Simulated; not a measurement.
# Ge8Li2Ni2Si, PBE: a self-consistent calculation at fixed positions

Program: an electronic-structure code (development build), plane waves with its own PAW datasets. The cell is a crystal's, with a point defect. It was generated, and needn't be a real material.

## Input

Lengths are in Å, energies in eV and positions fractional. Keys for the starting density, mixing and convergence are left out.

```yaml
crystal:
  lattice:
    - [4.028481, -0.038204, 0.025639]
    - [2.086366, -7.546668, -0.060878]
    - [-0.042429, -0.0646, -6.772784]
  atoms:
    - { symbol: Ge, position: [0.511943, 0.986937, 0.998207] }
    - { symbol: Ge, position: [0.514885, 0.998547, 0.510939] }
    - { symbol: Ge, position: [0.880128, 0.155536, 0.7495] }
    - { symbol: Ge, position: [0.08024, 0.860006, 0.243426] }
    - { symbol: Li, position: [0.100505, 0.759777, 0.76861] }
    - { symbol: Li, position: [0.866013, 0.23755, 0.270938] }
    - { symbol: Ge, position: [0.312452, 0.36316, 0.980093] }
    - { symbol: Ge, position: [0.675784, 0.613363, 0.461496] }
    - { symbol: Ge, position: [0.703631, 0.615659, 0.010631] }
    - { symbol: Ge, position: [0.330905, 0.377169, 0.547477] }
    - { symbol: Ni, position: [0.763079, 0.45882, 0.748649], spin: 2.0 }
    - { symbol: Ni, position: [0.24846, 0.5479, 0.250212], spin: -2.0 }
    - { symbol: Si, position: [0.588303, 0.849274, 0.227651] }
kpoints:
  mp_grid: { grid: [5, 3, 3], shift: [0.5, 0.5, 0.5] }
magnetization:
  spin_polarized: true
scf:
  occupations: { method: fermi_dirac, width: 0.0144 }
hamiltonian:
  pseudopotentials: { kind: paw }
  xc: pbe
basis:
  ecutwfc: 420
```

## Result

- Free energy: -47076.7970 eV per cell, -3621.2921 eV per atom (its zero depends on the PAW datasets)
- Energy extrapolated to zero smearing: -47076.7940 eV per cell
- Valence electrons: 158
- k-points at the start of the run: 23
- Spin: collinear, with every site's spin moment under 0.01 μB

Electrons near each atom are the smooth valence density's integral over a sphere (radii in Å: Ge 1.40, Li 1.40, Ni 1.38, Si 1.40). The spheres may overlap, only waves up to 11 Å⁻¹ are summed, and the values aren't ionic charges.

| Atom | Electrons |
|---|---|
| Ge 1 | 13.39 |
| Ge 2 | 13.00 |
| Ge 3 | 12.91 |
| Ge 4 | 13.76 |
| Li 5 | 2.54 |
| Li 6 | 2.52 |
| Ge 7 | 12.94 |
| Ge 8 | 13.25 |
| Ge 9 | 13.33 |
| Ge 10 | 13.04 |
| Ni 11 | 18.25 |
| Ni 12 | 18.00 |
| Si 13 | 5.53 |

Long-wave Fourier components of the smooth valence density, as its integral over the cell times exp(-iG·r), in electrons:

| h k l | d, Å | Re | Im |
|---|---|---|---|
| 0 1 0 | 7.526 | -26.4 | 2.05 |
| 0 0 1 | 6.771 | 1.57 | -0.65 |
| 0 1 1 | 5.083 | 32.6 | -0.91 |
| 0 1 -1 | 4.986 | -30.5 | 3.95 |
| 1 1 0 | 3.910 | -8.06 | 1.42 |
| 1 0 0 | 3.872 | -19.2 | 5.93 |
| 0 2 0 | 3.763 | 37.8 | 3.32 |
| 1 1 -1 | 3.397 | -27.7 | 0.88 |
| 1 0 -1 | 3.387 | 33.4 | -0.34 |
| 0 0 2 | 3.386 | 3.66 | -1.58 |
| 1 1 1 | 3.375 | 19.8 | -1.76 |
| 1 0 1 | 3.336 | -28.2 | -0.98 |
| 0 2 1 | 3.317 | -4.43 | 1.57 |
| 0 2 -1 | 3.262 | -0.19 | 2.63 |

This state isn't known to be the ground state.
